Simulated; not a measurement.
# Rb4Ga4H8, PBE: a self-consistent calculation at fixed positions

Program: an electronic-structure code (development build), plane waves with its own PAW datasets. The cell is strained, with displaced atoms. It was generated, and needn't be a real material.

## Input

Lengths are in Å, energies in eV and positions fractional. Keys for the starting density, mixing and convergence are left out.

```yaml
crystal:
  lattice:
    - [7.564586, -0.006315, 0.008668]
    - [-0.003799, 4.531083, 0.010543]
    - [0.011102, 0.022447, 9.667832]
  atoms:
    - { symbol: Rb, position: [0.359732, 0.257503, 0.169494] }
    - { symbol: Rb, position: [0.115307, 0.757829, 0.675884] }
    - { symbol: Rb, position: [0.883879, 0.265757, 0.327516] }
    - { symbol: Rb, position: [0.612777, 0.769814, 0.829236] }
    - { symbol: Ga, position: [0.431097, 0.255063, 0.546452] }
    - { symbol: Ga, position: [0.063148, 0.757576, 0.035738] }
    - { symbol: Ga, position: [0.926204, 0.255802, 0.962158] }
    - { symbol: Ga, position: [0.554996, 0.729444, 0.454218] }
    - { symbol: H, position: [0.219488, 0.26503, 0.482437] }
    - { symbol: H, position: [0.277167, 0.756216, 0.974623] }
    - { symbol: H, position: [0.716017, 0.247374, 0.018911] }
    - { symbol: H, position: [0.798061, 0.75663, 0.51372] }
    - { symbol: H, position: [0.096856, 0.785593, 0.206846] }
    - { symbol: H, position: [0.387668, 0.22908, 0.697318] }
    - { symbol: H, position: [0.586159, 0.751963, 0.294848] }
    - { symbol: H, position: [0.897447, 0.271955, 0.796666] }
kpoints:
  mp_grid: { grid: [3, 4, 2], shift: [0.0, 0.5, 0.5] }
magnetization:
  spin_polarized: false
scf:
  occupations: { method: fermi_dirac }
  lower_state_search: "off"
hamiltonian:
  pseudopotentials: { kind: paw }
  xc: pbe
basis:
  ecutwfc: 420
```

## Result

- Free energy: -28331.5072 eV per cell, -1770.7192 eV per atom (its zero depends on the PAW datasets)
- Energy extrapolated to zero smearing: -28331.5072 eV per cell
- Valence electrons: 96
- k-points at the start of the run: 12
- Spin: not polarised

Electrons near each atom are the smooth valence density's integral over a sphere (radii in Å: Rb 1.40, Ga 1.40, H 0.66). The spheres may overlap, only waves up to 11 Å⁻¹ are summed, and the values aren't ionic charges.

| Atom | Electrons |
|---|---|
| Rb 1 | 7.46 |
| Rb 2 | 7.44 |
| Rb 3 | 7.44 |
| Rb 4 | 7.45 |
| Ga 5 | 12.36 |
| Ga 6 | 12.22 |
| Ga 7 | 12.29 |
| Ga 8 | 12.19 |
| H 9 | 0.65 |
| H 10 | 0.65 |
| H 11 | 0.66 |
| H 12 | 0.61 |
| H 13 | 0.66 |
| H 14 | 0.72 |
| H 15 | 0.69 |
| H 16 | 0.67 |

Long-wave Fourier components of the smooth valence density, as its integral over the cell times exp(-iG·r), in electrons:

| h k l | d, Å | Re | Im |
|---|---|---|---|
| 0 0 1 | 9.668 | 0.64 | 0.31 |
| 1 0 0 | 7.565 | 0.52 | -1.26 |
| 1 0 1 | 5.964 | 31.9 | 0.61 |
| 1 0 -1 | 5.951 | 32.2 | 1.62 |
| 0 0 2 | 4.834 | 25.1 | 0.34 |
| 0 1 0 | 4.531 | -1.22 | -0.11 |
| 0 1 1 | 4.110 | -4.26 | 1.64 |
| 0 1 -1 | 4.096 | 8.48 | -1.36 |
| 1 0 2 | 4.077 | -21.3 | -0.12 |
| 1 0 -2 | 4.069 | 21.7 | 0.79 |
| 1 -1 0 | 3.890 | 0.72 | -0.20 |
| 1 1 0 | 3.884 | 1.35 | -1.26 |
| 2 0 0 | 3.782 | 26.7 | 2.35 |
| 1 -1 -1 | 3.612 | -14.9 | 1.38 |

This state isn't known to be the ground state.
